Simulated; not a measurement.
# Sr4Ti2Mn6, PBE: a self-consistent calculation at fixed positions

Program: an electronic-structure code (development build), plane waves with its own PAW datasets. The cell is a known structure type with other elements put in, then strained and with its atoms displaced. It was generated, and needn't be a real material.

## Input

Lengths are in Å, energies in eV and positions fractional. Keys for the starting density, mixing and convergence are left out.

```yaml
crystal:
  lattice:
    - [6.222138, 0.031213, -0.009933]
    - [-3.084038, 5.287482, -0.148549]
    - [-0.015813, -0.282181, 10.087567]
  atoms:
    - { symbol: Sr, position: [0.337425, 0.663295, 0.06691] }
    - { symbol: Sr, position: [0.657032, 0.334328, 0.562713] }
    - { symbol: Sr, position: [0.328369, 0.667767, 0.44263] }
    - { symbol: Sr, position: [0.655038, 0.343765, 0.951996] }
    - { symbol: Ti, position: [0.003883, 0.017398, 0.00056] }
    - { symbol: Ti, position: [0.015895, 0.011091, 0.504923] }
    - { symbol: Mn, position: [0.832804, 0.656042, 0.25045] }
    - { symbol: Mn, position: [0.177084, 0.835146, 0.760206] }
    - { symbol: Mn, position: [0.339764, 0.193889, 0.24694] }
    - { symbol: Mn, position: [0.196373, 0.329259, 0.756035] }
    - { symbol: Mn, position: [0.827771, 0.162572, 0.248639] }
    - { symbol: Mn, position: [0.663418, 0.810387, 0.754589] }
kpoints:
  mp_grid: { grid: [4, 4, 2], shift: [0.0, 0.5, 0.5] }
magnetization:
  spin_polarized: false
scf:
  occupations: { method: fermi_dirac }
  lower_state_search: "off"
hamiltonian:
  pseudopotentials: { kind: paw }
  xc: pbe
basis:
  ecutwfc: 420
```

## Result

- Free energy: -42553.0092 eV per cell, -3546.0841 eV per atom (its zero depends on the PAW datasets)
- Energy extrapolated to zero smearing: -42552.3941 eV per cell
- Valence electrons: 154
- k-points at the start of the run: 16
- Spin: not polarised

Electrons near each atom are the smooth valence density's integral over a sphere (radii in Å: Sr 1.40, Ti 1.40, Mn 1.40). The spheres may overlap, only waves up to 11 Å⁻¹ are summed, and the values aren't ionic charges.

| Atom | Electrons |
|---|---|
| Sr 1 | 8.03 |
| Sr 2 | 8.02 |
| Sr 3 | 8.02 |
| Sr 4 | 8.03 |
| Ti 5 | 10.49 |
| Ti 6 | 10.46 |
| Mn 7 | 13.94 |
| Mn 8 | 13.92 |
| Mn 9 | 13.95 |
| Mn 10 | 13.97 |
| Mn 11 | 13.94 |
| Mn 12 | 13.93 |

Long-wave Fourier components of the smooth valence density, as its integral over the cell times exp(-iG·r), in electrons:

| h k l | d, Å | Re | Im |
|---|---|---|---|
| 0 0 1 | 10.075 | 2.35 | -0.46 |
| 1 0 0 | 5.388 | 13.3 | -2.85 |
| 1 -1 0 | 5.342 | 23.4 | -1.81 |
| 0 1 0 | 5.296 | 13.9 | -2.24 |
| 0 0 2 | 5.038 | -37.4 | 0.44 |
| 1 0 -1 | 4.815 | -15.9 | 2.19 |
| 0 1 -1 | 4.802 | 15.3 | -1.96 |
| 1 -1 1 | 4.772 | -9.65 | 4.04 |
| 1 0 1 | 4.691 | 15.5 | -1.86 |
| 1 -1 -1 | 4.669 | 11.7 | -2.53 |
| 0 1 1 | 4.582 | -15.3 | 1.28 |
| 0 1 -2 | 3.759 | 1.90 | -1.55 |
| 1 0 -2 | 3.739 | -1.85 | -1.06 |
| 1 -1 2 | 3.714 | -5.88 | 0.92 |

This state isn't known to be the ground state.
